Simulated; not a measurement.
# RhF6O2, PBE: a self-consistent calculation at fixed positions

Program: an electronic-structure code (development build), plane waves with its own PAW datasets. The cell is strained, with displaced atoms. It was generated, and needn't be a real material.

## Input

Lengths are in Å, energies in eV and positions fractional. Keys for the starting density, mixing and convergence are left out.

```yaml
crystal:
  lattice:
    - [4.776289, -0.077256, -0.076218]
    - [0.943321, 5.049613, -0.090366]
    - [-0.062148, 0.959601, 4.823795]
  atoms:
    - { symbol: Rh, position: [0.015842, 0.992689, 0.004351] }
    - { symbol: F, position: [0.077561, 0.24168, 0.691577] }
    - { symbol: F, position: [0.904496, 0.775886, 0.308688] }
    - { symbol: O, position: [0.529168, 0.574897, 0.564742] }
    - { symbol: O, position: [0.467154, 0.417171, 0.433733] }
    - { symbol: F, position: [0.228474, 0.685544, 0.900346] }
    - { symbol: F, position: [0.771317, 0.331736, 0.098561] }
    - { symbol: F, position: [0.280695, 0.050034, 0.207297] }
    - { symbol: F, position: [0.701379, 0.956584, 0.801545] }
kpoints:
  mp_grid: { grid: [4, 4, 4], shift: [0.0, 0.0, 0.0] }
magnetization:
  spin_polarized: false
scf:
  occupations: { method: fermi_dirac }
  lower_state_search: "off"
hamiltonian:
  pseudopotentials: { kind: paw }
  xc: pbe
basis:
  ecutwfc: 420
```

## Result

- Free energy: -12374.1376 eV per cell, -1374.9042 eV per atom (its zero depends on the PAW datasets)
- Energy extrapolated to zero smearing: -12373.9242 eV per cell
- Valence electrons: 71
- k-points at the start of the run: 36
- Spin: not polarised

Electrons near each atom are the smooth valence density's integral over a sphere (radii in Å: Rh 1.40, F 0.96, O 0.95). The spheres may overlap, only waves up to 11 Å⁻¹ are summed, and the values aren't ionic charges.

| Atom | Electrons |
|---|---|
| Rh 1 | 17.74 |
| F 2 | 6.64 |
| F 3 | 6.66 |
| O 4 | 5.85 |
| O 5 | 5.85 |
| F 6 | 6.63 |
| F 7 | 6.57 |
| F 8 | 6.79 |
| F 9 | 6.67 |

Long-wave Fourier components of the smooth valence density, as its integral over the cell times exp(-iG·r), in electrons:

| h k l | d, Å | Re | Im |
|---|---|---|---|
| 0 1 0 | 4.982 | 12.6 | 0.36 |
| 0 0 1 | 4.836 | 13.7 | -0.44 |
| 1 0 0 | 4.701 | 12.9 | -0.91 |
| 0 1 1 | 3.832 | 17.9 | 0.37 |
| 1 1 0 | 3.766 | 17.8 | -1.11 |
| 1 0 -1 | 3.481 | 15.4 | -0.40 |
| 1 0 1 | 3.271 | 16.5 | -1.45 |
| 0 1 -1 | 3.194 | 16.5 | 1.45 |
| 1 -1 0 | 3.153 | 15.3 | -1.43 |
| 1 1 1 | 3.104 | 11.0 | -1.30 |
| 1 1 -1 | 2.854 | 12.4 | -0.66 |
| 1 -1 -1 | 2.852 | 13.2 | 0.28 |
| 0 2 0 | 2.491 | 5.36 | 2.35 |
| 1 -1 1 | 2.471 | -25.7 | -3.44 |

This state isn't known to be the ground state.
